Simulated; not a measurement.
# Mn2Rh4Sn2RbCd4As3, PBE: a self-consistent calculation at fixed positions

Program: an electronic-structure code (development build), plane waves with its own PAW datasets. The cell is a stack of two films. It was generated, and needn't be a real material.

## Input

Lengths are in Å, energies in eV and positions fractional. Keys for the starting density, mixing and convergence are left out.

```yaml
crystal:
  lattice:
    - [4.411237, 0.010695, 0.002387]
    - [-2.214881, -3.812796, -0.002154]
    - [0.011044, 0.005133, 20.38069]
  atoms:
    - { symbol: Mn, position: [0.743606, 0.905994, 0.02762] }
    - { symbol: Mn, position: [0.143409, 0.656602, 0.1908] }
    - { symbol: Rh, position: [0.186271, 0.557682, 0.071809] }
    - { symbol: Rh, position: [0.426174, 0.233384, 0.231371] }
    - { symbol: Rh, position: [0.849849, 0.899765, 0.144405] }
    - { symbol: Rh, position: [0.11032, 0.522364, 0.324458] }
    - { symbol: Sn, position: [0.554009, 0.323868, 0.076453] }
    - { symbol: Sn, position: [0.762071, 0.855152, 0.269675] }
    - { symbol: Rb, position: [0.658578, 0.416563, 0.576102] }
    - { symbol: Cd, position: [0.048094, 0.053124, 0.406533] }
    - { symbol: Cd, position: [0.43046, 0.801095, 0.714163] }
    - { symbol: Cd, position: [0.049209, 0.09183, 0.805235] }
    - { symbol: Cd, position: [0.686668, 0.428267, 0.90957] }
    - { symbol: As, position: [0.953493, 0.049509, 0.663055] }
    - { symbol: As, position: [0.406777, 0.810114, 0.45399] }
    - { symbol: As, position: [0.342904, 0.7304, 0.859504] }
kpoints:
  mp_grid: { grid: [5, 5, 1], shift: [0.0, 0.0, 0.5] }
magnetization:
  spin_polarized: false
scf:
  occupations: { method: fermi_dirac }
  lower_state_search: "off"
hamiltonian:
  pseudopotentials: { kind: paw }
  xc: pbe
basis:
  ecutwfc: 420
```

## Result

- Free energy: -96306.1702 eV per cell, -6019.1356 eV per atom (its zero depends on the PAW datasets)
- Energy extrapolated to zero smearing: -96305.8508 eV per cell
- Valence electrons: 260
- k-points at the start of the run: 13
- Spin: not polarised

Electrons near each atom are the smooth valence density's integral over a sphere (radii in Å: Mn 1.40, Rh 1.40, Sn 1.40, Rb 1.40, Cd 1.40, As 1.40). The spheres may overlap, only waves up to 11 Å⁻¹ are summed, and the values aren't ionic charges.

| Atom | Electrons |
|---|---|
| Mn 1 | 14.70 |
| Mn 2 | 14.82 |
| Rh 3 | 16.69 |
| Rh 4 | 16.36 |
| Rh 5 | 16.52 |
| Rh 6 | 16.14 |
| Sn 7 | 12.78 |
| Sn 8 | 12.56 |
| Rb 9 | 7.53 |
| Cd 10 | 18.89 |
| Cd 11 | 18.90 |
| Cd 12 | 18.73 |
| Cd 13 | 18.70 |
| As 14 | 14.23 |
| As 15 | 13.95 |
| As 16 | 14.09 |

Long-wave Fourier components of the smooth valence density, as its integral over the cell times exp(-iG·r), in electrons:

| h k l | d, Å | Re | Im |
|---|---|---|---|
| 0 0 1 | 20.381 | 32.6 | -27.2 |
| 0 0 2 | 10.190 | -30.7 | -0.04 |
| 0 0 3 | 6.794 | -6.66 | -24.8 |
| 0 0 4 | 5.095 | -16.0 | 7.42 |
| 0 0 5 | 4.076 | -10.6 | -44.6 |
| 1 -1 0 | 3.825 | 11.1 | 28.3 |
| 1 0 0 | 3.809 | 10.8 | -9.47 |
| 0 1 0 | 3.807 | 19.5 | 26.8 |
| 1 -1 1 | 3.760 | -11.3 | -8.34 |
| 1 -1 -1 | 3.759 | 9.23 | -7.67 |
| 1 0 1 | 3.745 | -13.9 | 4.75 |
| 1 0 -1 | 3.744 | -5.78 | 32.1 |
| 0 1 -1 | 3.743 | -26.5 | -12.2 |
| 0 1 1 | 3.742 | -19.1 | 15.1 |

This state isn't known to be the ground state.
